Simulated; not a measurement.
# PtF6Zn, r2SCAN +U: a self-consistent calculation at fixed positions

Program: an electronic-structure code (development build), plane waves with its own PAW datasets. The cell matches entry 1536605 of the Crystallography Open Database, at 0.995 times its volume per atom.

## Input

Lengths are in Å, energies in eV and positions fractional. Keys for the starting density, mixing and convergence are left out.

```yaml
crystal:
  lattice:
    - [2.485834, 4.305585, 0.0]
    - [-2.485834, 4.305585, 0.0]
    - [0.0, -2.87039, 4.598963]
  atoms:
    - { symbol: Pt, position: [0.0, 0.0, 0.0] }
    - { symbol: F, position: [0.234, 0.644, 0.745] }
    - { symbol: F, position: [0.867, 0.234, 0.745] }
    - { symbol: F, position: [0.644, 0.867, 0.745] }
    - { symbol: F, position: [0.766, 0.356, 0.255] }
    - { symbol: F, position: [0.133, 0.766, 0.255] }
    - { symbol: F, position: [0.356, 0.133, 0.255] }
    - { symbol: Zn, position: [0.5, 0.5, 0.5] }
kpoints:
  mp_grid: { grid: [5, 5, 4], shift: [0.0, 0.0, 0.5] }
magnetization:
  spin_polarized: false
scf:
  occupations: { method: fermi_dirac }
  lower_state_search: "off"
hamiltonian:
  pseudopotentials: { kind: paw }
  xc: r2scan
  hubbard:
    projectors: all-electron-ortho-atomic
    sites: [{ species: Pt, l: d, u_eff: 7.93 }]
basis:
  ecutwfc: 500
```

## Result

- Free energy: -20714.6645 eV per cell, -2589.3331 eV per atom (its zero depends on the PAW datasets)
- Energy extrapolated to zero smearing: -20714.6645 eV per cell
- Valence electrons: 72
- k-points at the start of the run: 50
- Spin: not polarised

Electrons near each atom are the smooth valence density's integral over a sphere (radii in Å: Pt 1.40, F 0.96, Zn 1.40). The spheres may overlap, only waves up to 11 Å⁻¹ are summed, and the values aren't ionic charges.

| Atom | Electrons |
|---|---|
| Pt 1 | 17.97 |
| F 2 | 6.81 |
| F 3 | 6.81 |
| F 4 | 6.81 |
| F 5 | 6.81 |
| F 6 | 6.81 |
| F 7 | 6.81 |
| Zn 8 | 11.96 |

Eigenvalues of the Hubbard occupation matrices (for one spin):

- Pt 1 5d: 0.40 0.40 0.99 0.99 0.99

Long-wave Fourier components of the smooth valence density, as its integral over the cell times exp(-iG·r), in electrons:

| h k l | d, Å | Re | Im |
|---|---|---|---|
| 0 0 1 | 4.599 | 2.78 | 0.00 |
| 0 1 0 | 4.110 | 5.46 | 0.00 |
| 1 0 0 | 4.110 | 5.46 | 0.00 |
| 1 1 -1 | 4.110 | 5.46 | 0.00 |
| 0 1 -1 | 3.652 | 27.5 | 0.00 |
| 1 0 -1 | 3.652 | 27.5 | 0.00 |
| 1 1 0 | 3.652 | 27.5 | 0.00 |
| 0 1 1 | 2.692 | 11.9 | 0.00 |
| 1 0 1 | 2.692 | 11.9 | 0.00 |
| 1 1 -2 | 2.692 | 11.9 | 0.00 |
| 1 -1 0 | 2.486 | 3.20 | 0.00 |
| 1 2 -1 | 2.486 | 3.21 | 0.00 |
| 2 1 -1 | 2.486 | 3.20 | 0.00 |
| 0 1 -2 | 2.323 | -0.90 | 0.00 |

This state isn't known to be the ground state.
